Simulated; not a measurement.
# NaGa, PBE: a self-consistent calculation at fixed positions

Program: an electronic-structure code (development build), plane waves with its own PAW datasets. The cell is a known structure type with other elements put in, at an estimated volume. It was generated, and needn't be a real material.

## Input

Lengths are in Å, energies in eV and positions fractional. Keys for the starting density, mixing and convergence are left out.

```yaml
crystal:
  lattice:
    - [0.0, 2.74605, 2.74605]
    - [2.74605, 0.0, 2.74605]
    - [2.74605, 2.74605, 0.0]
  atoms:
    - { symbol: Na, position: [0.0, 0.0, 0.0] }
    - { symbol: Ga, position: [0.5, 0.5, 0.5] }
kpoints:
  mp_grid: { grid: [6, 6, 6], shift: [0.0, 0.0, 0.0] }
magnetization:
  spin_polarized: false
scf:
  occupations: { method: fermi_dirac, width: 0.0888 }
  lower_state_search: "off"
hamiltonian:
  pseudopotentials: { kind: paw }
  xc: pbe
basis:
  ecutwfc: 420
```

## Result

- Free energy: -5268.5434 eV per cell, -2634.2717 eV per atom (its zero depends on the PAW datasets)
- Energy extrapolated to zero smearing: -5268.5285 eV per cell
- Valence electrons: 22
- k-points at the start of the run: 16
- Spin: not polarised

Electrons near each atom are the smooth valence density's integral over a sphere (radii in Å: Na 1.40, Ga 1.40). The spheres may overlap, only waves up to 11 Å⁻¹ are summed, and the values aren't ionic charges.

| Atom | Electrons |
|---|---|
| Na 1 | 8.50 |
| Ga 2 | 11.82 |

Long-wave Fourier components of the smooth valence density, as its integral over the cell times exp(-iG·r), in electrons:

| h k l | d, Å | Re | Im |
|---|---|---|---|
| 0 0 1 | 3.171 | -2.53 | 0.00 |
| 0 1 0 | 3.171 | -2.53 | 0.00 |
| 1 0 0 | 3.171 | -2.53 | 0.00 |
| 1 1 1 | 3.171 | -2.53 | 0.00 |
| 0 1 1 | 2.746 | 14.9 | 0.00 |
| 1 0 1 | 2.746 | 14.9 | 0.00 |
| 1 1 0 | 2.746 | 14.9 | 0.00 |
| 0 1 -1 | 1.942 | 12.0 | 0.00 |
| 1 0 -1 | 1.942 | 12.0 | 0.00 |
| 1 1 2 | 1.942 | 12.0 | 0.00 |
| 1 -1 0 | 1.942 | 12.0 | 0.00 |
| 1 2 1 | 1.942 | 12.0 | 0.00 |
| 2 1 1 | 1.942 | 12.0 | 0.00 |
| 0 1 2 | 1.656 | -1.42 | 0.00 |

This state isn't known to be the ground state.
